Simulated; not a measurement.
# O6KClAs3, a composed functional: a self-consistent calculation at fixed positions

Program: an electronic-structure code (development build), plane waves with its own PAW datasets. The cell is a crystal's, with a point defect. It was generated, and needn't be a real material.

## Input

Lengths are in Å, energies in eV and positions fractional. Keys for the starting density, mixing and convergence are left out.

```yaml
crystal:
  lattice:
    - [5.440355, -0.091428, -0.066933]
    - [-2.799357, 4.602312, -0.005338]
    - [-0.11317, -0.075759, 8.782583]
  atoms:
    - { symbol: O, position: [0.516027, 0.014167, 0.314028] }
    - { symbol: O, position: [0.497415, 0.495301, 0.327403] }
    - { symbol: O, position: [0.000207, 0.506955, 0.321626] }
    - { symbol: O, position: [0.000685, 0.485899, 0.693365] }
    - { symbol: O, position: [0.495541, 0.503691, 0.68777] }
    - { symbol: O, position: [0.484933, 0.989117, 0.670206] }
    - { symbol: K, position: [0.990778, 0.000905, 0.500532] }
    - { symbol: Cl, position: [0.007523, 0.015542, 0.997419] }
    - { symbol: As, position: [0.360123, 0.674532, 0.205737] }
    - { symbol: As, position: [0.676536, 0.345856, 0.199654] }
    - { symbol: As, position: [0.648344, 0.331209, 0.784921] }
kpoints:
  mp_grid: { grid: [4, 4, 2], shift: [0.5, 0.5, 0.5] }
magnetization:
  spin_polarized: false
scf:
  occupations: { method: fermi_dirac }
  lower_state_search: "off"
hamiltonian:
  pseudopotentials: { kind: paw }
  xc: { exchange: rpw86, correlation: lyp }
basis:
  ecutwfc: 420
```

## Result

- Free energy: -20757.3473 eV per cell, -1887.0316 eV per atom (its zero depends on the PAW datasets)
- Energy extrapolated to zero smearing: -20757.1835 eV per cell
- Valence electrons: 97
- k-points at the start of the run: 16
- Spin: not polarised

Electrons near each atom are the smooth valence density's integral over a sphere (radii in Å: O 0.95, K 1.40, Cl 1.28, As 1.40). The spheres may overlap, only waves up to 11 Å⁻¹ are summed, and the values aren't ionic charges.

| Atom | Electrons |
|---|---|
| O 1 | 5.75 |
| O 2 | 5.68 |
| O 3 | 5.68 |
| O 4 | 5.40 |
| O 5 | 5.49 |
| O 6 | 5.40 |
| K 7 | 7.78 |
| Cl 8 | 6.08 |
| As 9 | 14.60 |
| As 10 | 14.66 |
| As 11 | 14.82 |

Long-wave Fourier components of the smooth valence density, as its integral over the cell times exp(-iG·r), in electrons:

| h k l | d, Å | Re | Im |
|---|---|---|---|
| 0 0 1 | 8.780 | -5.07 | -12.7 |
| 1 -1 0 | 4.741 | -14.2 | -9.38 |
| 1 0 0 | 4.599 | -18.9 | 11.0 |
| 0 1 0 | 4.554 | -16.9 | -10.6 |
| 0 0 2 | 4.390 | -38.9 | -7.42 |
| 1 -1 -1 | 4.194 | -11.4 | -8.31 |
| 1 -1 1 | 4.149 | 8.75 | 2.78 |
| 1 0 -1 | 4.126 | 4.98 | -3.27 |
| 0 1 -1 | 4.072 | -12.5 | -7.94 |
| 1 0 1 | 4.024 | -8.47 | 7.81 |
| 0 1 1 | 4.013 | 7.89 | 2.64 |
| 1 -1 -2 | 3.242 | 22.5 | 3.98 |
| 1 0 -2 | 3.225 | 32.1 | -12.2 |
| 1 -1 2 | 3.200 | 30.5 | 11.7 |

This state isn't known to be the ground state.
